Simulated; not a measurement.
# CPd2Si2, a composed functional: a self-consistent calculation at fixed positions

Program: an electronic-structure code (development build), plane waves with its own PAW datasets. The cell is a known structure type with other elements put in, at an estimated volume. It was generated, and needn't be a real material.

## Input

Lengths are in Å, energies in eV and positions fractional. Keys for the starting density, mixing and convergence are left out.

```yaml
crystal:
  lattice:
    - [0.0, 3.701414, 0.0]
    - [3.701414, 0.0, 0.0]
    - [1.850707, 1.850707, -4.509476]
  atoms:
    - { symbol: C, position: [0.0, 0.0, 0.0] }
    - { symbol: Pd, position: [0.75, 0.25, 0.5] }
    - { symbol: Pd, position: [0.25, 0.75, 0.5] }
    - { symbol: Si, position: [0.383, 0.383, 0.234] }
    - { symbol: Si, position: [0.617, 0.617, 0.766] }
kpoints:
  mp_grid: { grid: [5, 5, 4], shift: [0.0, 0.0, 0.0] }
magnetization:
  spin_polarized: false
scf:
  occupations: { method: fermi_dirac, width: 0.0191 }
  lower_state_search: "off"
hamiltonian:
  pseudopotentials: { kind: paw }
  xc: { exchange: rpbe, correlation: pbe }
basis:
  ecutwfc: 420
```

## Result

- Free energy: -15484.3005 eV per cell, -3096.8601 eV per atom (its zero depends on the PAW datasets)
- Energy extrapolated to zero smearing: -15484.3000 eV per cell
- Valence electrons: 48
- k-points at the start of the run: 33
- Spin: not polarised

Electrons near each atom are the smooth valence density's integral over a sphere (radii in Å: C 1.06, Pd 1.40, Si 1.40). The spheres may overlap, only waves up to 11 Å⁻¹ are summed, and the values aren't ionic charges.

| Atom | Electrons |
|---|---|
| C 1 | 3.13 |
| Pd 2 | 18.22 |
| Pd 3 | 18.22 |
| Si 4 | 4.67 |
| Si 5 | 4.67 |

Long-wave Fourier components of the smooth valence density, as its integral over the cell times exp(-iG·r), in electrons:

| h k l | d, Å | Re | Im |
|---|---|---|---|
| 0 0 1 | 4.510 | -25.6 | 0.00 |
| 0 1 0 | 3.424 | 0.31 | 0.00 |
| 0 1 1 | 3.424 | 0.31 | 0.00 |
| 1 0 0 | 3.424 | 0.31 | 0.00 |
| 1 0 1 | 3.424 | 0.31 | 0.00 |
| 1 1 1 | 2.617 | -17.4 | 0.00 |
| 1 -1 0 | 2.617 | -17.4 | 0.00 |
| 0 1 2 | 2.334 | 1.98 | 0.00 |
| 0 1 -1 | 2.334 | 1.97 | 0.00 |
| 1 0 2 | 2.334 | 1.98 | 0.00 |
| 1 0 -1 | 2.334 | 1.97 | 0.00 |
| 1 1 0 | 2.264 | 19.0 | 0.00 |
| 1 1 2 | 2.264 | 19.0 | 0.00 |
| 1 -1 1 | 2.264 | 19.0 | 0.00 |

This state isn't known to be the ground state.
